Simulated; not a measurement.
# Ni2As4, r2SCAN with spin-orbit coupling: a self-consistent calculation at fixed positions

Program: an electronic-structure code (development build), plane waves with its own PAW datasets. The cell is a known structure type with other elements put in, then strained and with its atoms displaced. It was generated, and needn't be a real material.

## Input

Lengths are in Å, energies in eV and positions fractional. Keys for the starting density, mixing and convergence are left out.

```yaml
crystal:
  lattice:
    - [5.40476, 0.077925, 0.006653]
    - [0.089006, 6.080685, -0.013243]
    - [0.003685, -0.006421, 2.84196]
  atoms:
    - { symbol: Ni, position: [0.993576, 0.998882, 0.935518] }
    - { symbol: Ni, position: [0.53544, 0.468043, 0.409388] }
    - { symbol: As, position: [0.162074, 0.358758, 0.985084] }
    - { symbol: As, position: [0.842116, 0.634703, 0.99594] }
    - { symbol: As, position: [0.691025, 0.173839, 0.447056] }
    - { symbol: As, position: [0.339896, 0.828012, 0.445773] }
kpoints:
  mp_grid: { grid: [4, 3, 6], shift: [0.5, 0.0, 0.5] }
magnetization:
  noncollinear: true
  spin_orbit: true
scf:
  occupations: { method: fermi_dirac, width: 0.0945 }
hamiltonian:
  pseudopotentials: { kind: paw_fr }
  xc: r2scan
basis:
  ecutwfc: 500
```

## Result

- Free energy: -31133.2190 eV per cell, -5188.8698 eV per atom (its zero depends on the PAW datasets)
- Energy extrapolated to zero smearing: -31133.1722 eV per cell
- Valence electrons: 96
- k-points at the start of the run: 36
- Spin: spinor wavefunctions, with every site's spin moment under 0.01 μB

Electrons near each atom are the smooth valence density's integral over a sphere (radii in Å: Ni 1.38, As 1.40). The spheres may overlap, only waves up to 11 Å⁻¹ are summed, and the values aren't ionic charges.

| Atom | Electrons |
|---|---|
| Ni 1 | 17.91 |
| Ni 2 | 18.45 |
| As 3 | 14.20 |
| As 4 | 14.27 |
| As 5 | 14.59 |
| As 6 | 14.02 |

Long-wave Fourier components of the smooth valence density, as the integral over the cell of the density times exp(-iG·r), in electrons:

| h k l | d, Å | Re | Im |
|---|---|---|---|
| 0 1 0 | 6.079 | -4.48 | -3.64 |
| 1 0 0 | 5.403 | 2.63 | 5.23 |
| 1 1 0 | 4.098 | 20.9 | -1.19 |
| 1 -1 0 | 3.981 | 12.8 | -3.87 |
| 0 2 0 | 3.039 | 11.7 | 5.60 |
| 0 0 1 | 2.842 | 2.05 | -7.20 |
| 2 0 0 | 2.701 | 5.72 | -2.21 |
| 1 2 0 | 2.683 | 32.2 | -3.22 |
| 1 -2 0 | 2.617 | -23.0 | 9.51 |
| 0 1 -1 | 2.579 | 3.26 | -6.10 |
| 0 1 1 | 2.570 | 1.51 | 10.2 |
| 1 0 1 | 2.518 | 40.5 | 11.9 |
| 1 0 -1 | 2.513 | 36.5 | -17.3 |
| 2 1 0 | 2.496 | -24.0 | 7.61 |

This state isn't known to be the ground state.
